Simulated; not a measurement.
# Li3In2, PBE: a self-consistent calculation at fixed positions

Program: an electronic-structure code (development build), plane waves with its own PAW datasets. The cell is strained, with displaced atoms. It was generated, and needn't be a real material.

## Input

Lengths are in Å, energies in eV and positions fractional. Keys for the starting density, mixing and convergence are left out.

```yaml
crystal:
  lattice:
    - [4.754426, -0.022681, -0.018919]
    - [-2.396856, 4.161748, -0.043003]
    - [-2.403339, 1.332122, 4.930857]
  atoms:
    - { symbol: Li, position: [0.011787, 0.998006, 0.064945] }
    - { symbol: Li, position: [0.448689, 0.599621, 0.226033] }
    - { symbol: Li, position: [0.707182, 0.372651, 0.85985] }
    - { symbol: In, position: [0.824746, 0.234366, 0.423021] }
    - { symbol: In, position: [0.169308, 0.745519, 0.619966] }
kpoints:
  mp_grid: { grid: [5, 5, 4], shift: [0.5, 0.0, 0.5] }
magnetization:
  spin_polarized: false
scf:
  occupations: { method: fermi_dirac }
  lower_state_search: "off"
hamiltonian:
  pseudopotentials: { kind: paw }
  xc: pbe
basis:
  ecutwfc: 420
```

## Result

- Free energy: -11810.4526 eV per cell, -2362.0905 eV per atom (its zero depends on the PAW datasets)
- Energy extrapolated to zero smearing: -11810.4306 eV per cell
- Valence electrons: 35
- k-points at the start of the run: 50
- Spin: not polarised

Electrons near each atom are the smooth valence density's integral over a sphere (radii in Å: Li 1.40, In 1.40). The spheres may overlap, only waves up to 11 Å⁻¹ are summed, and the values aren't ionic charges.

| Atom | Electrons |
|---|---|
| Li 1 | 2.60 |
| Li 2 | 2.65 |
| Li 3 | 2.69 |
| In 4 | 11.57 |
| In 5 | 11.57 |

Long-wave Fourier components of the smooth valence density, as its integral over the cell times exp(-iG·r), in electrons:

| h k l | d, Å | Re | Im |
|---|---|---|---|
| 0 0 1 | 4.938 | -12.7 | 0.81 |
| 0 1 0 | 4.022 | -0.44 | -0.21 |
| 1 -1 -1 | 3.984 | 6.08 | 2.56 |
| 1 0 0 | 3.939 | 8.21 | 1.38 |
| 1 -1 0 | 3.624 | -13.1 | 0.39 |
| 1 0 -1 | 3.623 | -12.1 | -2.11 |
| 0 1 1 | 3.581 | -7.59 | -0.23 |
| 0 1 -1 | 2.798 | 6.25 | 1.15 |
| 1 -1 -2 | 2.753 | 1.15 | 1.84 |
| 1 0 1 | 2.724 | 0.92 | 1.24 |
| 0 0 2 | 2.469 | 3.08 | -1.11 |
| 1 0 -2 | 2.425 | 15.8 | 4.64 |
| 1 -1 1 | 2.416 | 15.2 | -5.17 |
| 1 -2 -1 | 2.401 | 15.4 | -0.43 |

This state isn't known to be the ground state.
